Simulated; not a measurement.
# Pb2Ti2O6, r2SCAN +U: a self-consistent calculation at fixed positions

Program: an electronic-structure code (development build), plane waves with its own PAW datasets. The cell matches entry 2107522 of the Crystallography Open Database, at 0.986 times its volume per atom.

## Input

Lengths are in Å, energies in eV and positions fractional. Keys for the starting density, mixing and convergence are left out.

```yaml
crystal:
  lattice:
    - [3.88563852, 0.0, 4.1209086]
    - [0.0, 3.88563852, 0.0]
    - [3.88563852, 0.0, -4.1209086]
  atoms:
    - { symbol: Pb, position: [0.0, 0.0, 0.0] }
    - { symbol: Pb, position: [0.5, 0.0, 0.5] }
    - { symbol: Ti, position: [0.0184, 0.5, 0.4816] }
    - { symbol: Ti, position: [0.5184, 0.5, 0.9816] }
    - { symbol: O, position: [0.305, 0.5, 0.195] }
    - { symbol: O, position: [0.805, 0.5, 0.695] }
    - { symbol: O, position: [0.0545, 0.0, 0.4455] }
    - { symbol: O, position: [0.5545, 0.0, 0.9455] }
    - { symbol: O, position: [0.3045, 0.5, 0.6955] }
    - { symbol: O, position: [0.8045, 0.5, 0.1955] }
kpoints:
  mp_grid: { grid: [3, 5, 3], shift: [0.5, 0.5, 0.5] }
magnetization:
  spin_polarized: true
scf:
  occupations: { method: fermi_dirac }
hamiltonian:
  pseudopotentials: { kind: paw }
  xc: r2scan
  hubbard:
    projectors: all-electron-ortho-atomic
    sites: [{ species: Ti, l: d, u_eff: 3.73 }]
basis:
  ecutwfc: 500
```

## Result

- Free energy: -32265.4618 eV per cell, -3226.5462 eV per atom (its zero depends on the PAW datasets)
- Energy extrapolated to zero smearing: -32265.4618 eV per cell
- Valence electrons: 88
- k-points at the start of the run: 12
- Spin: collinear, with every site's spin moment under 0.01 μB

Electrons near each atom are the smooth valence density's integral over a sphere (radii in Å: Pb 1.40, Ti 1.40, O 0.95). The spheres may overlap, only waves up to 11 Å⁻¹ are summed, and the values aren't ionic charges.

| Atom | Electrons |
|---|---|
| Pb 1 | 11.84 |
| Pb 2 | 11.84 |
| Ti 3 | 12.01 |
| Ti 4 | 12.01 |
| O 5 | 5.77 |
| O 6 | 5.77 |
| O 7 | 5.78 |
| O 8 | 5.78 |
| O 9 | 5.78 |
| O 10 | 5.78 |

Long-wave Fourier components of the smooth valence density, as its integral over the cell times exp(-iG·r), in electrons:

| h k l | d, Å | Re | Im |
|---|---|---|---|
| 1 0 -1 | 4.121 | -5.86 | 10.4 |
| 0 1 0 | 3.886 | -8.54 | 0.00 |
| 1 0 1 | 3.886 | -8.54 | 0.00 |
| 0 0 2 | 2.827 | 20.5 | -2.44 |
| 1 1 -1 | 2.827 | 20.5 | 2.44 |
| 1 -1 -1 | 2.827 | 20.5 | 2.44 |
| 2 0 0 | 2.827 | 20.5 | 2.44 |
| 1 1 1 | 2.748 | 18.2 | 0.00 |
| 1 -1 1 | 2.748 | 18.2 | 0.00 |
| 0 1 2 | 2.286 | 16.7 | 11.4 |
| 0 1 -2 | 2.286 | 16.7 | -11.4 |
| 2 1 0 | 2.286 | 16.7 | -11.4 |
| 2 -1 0 | 2.286 | 16.7 | -11.4 |
| 2 0 -2 | 2.061 | 21.5 | -23.3 |

This state isn't known to be the ground state.
